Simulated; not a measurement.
# In4S4, a composed functional: a self-consistent calculation at fixed positions

Program: an electronic-structure code (development build), plane waves with its own PAW datasets. The cell is a known structure type with other elements put in, at an estimated volume, with no exact symmetry. It was generated, and needn't be a real material.

## Input

Lengths are in Å, energies in eV and positions fractional. Keys for the starting density, mixing and convergence are left out.

```yaml
crystal:
  lattice:
    - [4.48447842, 0.00295579, -0.05232905]
    - [0.00708117, 10.6207413, -0.46744975]
    - [-0.04641548, -0.17306401, 3.97587434]
  atoms:
    - { symbol: In, position: [0.126682, 0.125506, 0.26574] }
    - { symbol: In, position: [0.878233, 0.887567, 0.757097] }
    - { symbol: In, position: [0.638586, 0.376223, 0.749608] }
    - { symbol: In, position: [0.373973, 0.625588, 0.260471] }
    - { symbol: S, position: [0.500815, 0.857562, 0.25695] }
    - { symbol: S, position: [0.500653, 0.141378, 0.76796] }
    - { symbol: S, position: [0.990054, 0.654864, 0.747878] }
    - { symbol: S, position: [0.001084, 0.350084, 0.240674] }
kpoints:
  mp_grid: { grid: [4, 2, 5], shift: [0.0, 0.5, 0.0] }
magnetization:
  spin_polarized: false
scf:
  occupations: { method: gaussian, width: 0.1148 }
  lower_state_search: "off"
hamiltonian:
  pseudopotentials: { kind: paw }
  xc: { exchange: pbe, correlation: pbe }
basis:
  ecutwfc: 420
```

## Result

- Free energy: -26001.7749 eV per cell, -3250.2219 eV per atom (its zero depends on the PAW datasets)
- Energy extrapolated to zero smearing: -26001.7602 eV per cell
- Valence electrons: 76
- k-points at the start of the run: 20
- Spin: not polarised

Electrons near each atom are the smooth valence density's integral over a sphere (radii in Å: In 1.40, S 1.32). The spheres may overlap, only waves up to 11 Å⁻¹ are summed, and the values aren't ionic charges.

| Atom | Electrons |
|---|---|
| In 1 | 11.40 |
| In 2 | 11.36 |
| In 3 | 11.37 |
| In 4 | 11.34 |
| S 5 | 5.29 |
| S 6 | 5.29 |
| S 7 | 5.28 |
| S 8 | 5.34 |

Long-wave Fourier components of the smooth valence density, as its integral over the cell times exp(-iG·r), in electrons:

| h k l | d, Å | Re | Im |
|---|---|---|---|
| 0 1 0 | 10.590 | 1.19 | -0.50 |
| 0 2 0 | 5.295 | -3.33 | -0.05 |
| 1 0 0 | 4.484 | 0.70 | 0.57 |
| 1 -1 0 | 4.129 | 8.83 | 0.35 |
| 1 1 0 | 4.128 | 9.97 | -0.94 |
| 0 0 1 | 3.964 | -0.64 | 0.04 |
| 0 1 -1 | 3.823 | -0.01 | -0.71 |
| 0 1 1 | 3.610 | 0.36 | 0.35 |
| 0 3 0 | 3.530 | 1.92 | 0.73 |
| 1 -2 0 | 3.422 | 23.8 | 0.35 |
| 1 2 0 | 3.421 | -23.7 | 1.65 |
| 0 2 -1 | 3.315 | 20.6 | 0.03 |
| 0 2 1 | 3.048 | -19.9 | 2.64 |
| 1 0 -1 | 3.005 | 21.8 | 0.49 |

This state isn't known to be the ground state.
